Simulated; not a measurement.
# Ba2H2S2, Hartree-Fock: a self-consistent calculation at fixed positions

Program: an electronic-structure code (development build), plane waves with its own PAW datasets. The cell is a known structure type with other elements put in, at an estimated volume. It was generated, and needn't be a real material.

## Input

Lengths are in Å, energies in eV and positions fractional. Keys for the starting density, mixing and convergence are left out.

```yaml
crystal:
  lattice:
    - [4.33862, 0.0, 0.0]
    - [0.0, 4.33862, 0.0]
    - [0.0, 0.0, 7.069578]
  atoms:
    - { symbol: Ba, position: [0.0, 0.5, 0.19] }
    - { symbol: Ba, position: [0.5, 0.0, 0.81] }
    - { symbol: H, position: [0.0, 0.0, 0.0] }
    - { symbol: H, position: [0.5, 0.5, 0.0] }
    - { symbol: S, position: [0.0, 0.5, 0.68] }
    - { symbol: S, position: [0.5, 0.0, 0.32] }
kpoints:
  mp_grid: { grid: [3, 3, 2], shift: [0, 0, 0] }
magnetization:
  spin_polarized: false
scf:
  occupations: { method: methfessel_paxton, width: 0.1583 }
hamiltonian:
  pseudopotentials: { kind: paw }
  xc: hf
basis:
  ecutwfc: 420
```

## Result

The hybrid ran on the mesh above. Its free energy and density were then corrected to a 4×4×3 mesh, by adding the change that a PBE run showed between the two meshes.

- Free energy: -13572.0995 eV per cell, -2262.0166 eV per atom (its zero depends on the PAW datasets)
- Valence electrons: 34
- k-points at the start of the run: 6
- Spin: not polarised

Electrons near each atom are the smooth valence density's integral over a sphere (radii in Å: Ba 1.40, H 0.66, S 1.32). The spheres may overlap, only waves up to 11 Å⁻¹ are summed, and the values aren't ionic charges.

| Atom | Electrons |
|---|---|
| Ba 1 | 7.35 |
| Ba 2 | 7.35 |
| H 3 | 0.65 |
| H 4 | 0.65 |
| S 5 | 5.11 |
| S 6 | 5.11 |

Long-wave Fourier components of the smooth valence density, as its integral over the cell times exp(-iG·r), in electrons:

| h k l | d, Å | Re | Im |
|---|---|---|---|
| 0 0 1 | 7.070 | 3.32 | 0.00 |
| 0 1 1 | 3.698 | 0.00 | 2.35 |
| 0 1 -1 | 3.698 | 0.00 | -2.35 |
| 1 0 1 | 3.698 | 0.00 | -2.35 |
| 1 0 -1 | 3.698 | 0.00 | 2.35 |
| 0 0 2 | 3.535 | -9.08 | 0.00 |
| 1 1 0 | 3.068 | -10.7 | 0.00 |
| 1 -1 0 | 3.068 | -10.7 | 0.00 |
| 1 1 1 | 2.814 | 1.18 | 0.00 |
| 1 1 -1 | 2.814 | 1.18 | 0.00 |
| 1 -1 1 | 2.814 | 1.18 | 0.00 |
| 1 -1 -1 | 2.814 | 1.18 | 0.00 |
| 0 1 2 | 2.740 | 0.00 | 7.28 |
| 0 1 -2 | 2.740 | 0.00 | -7.28 |

This state isn't known to be the ground state.
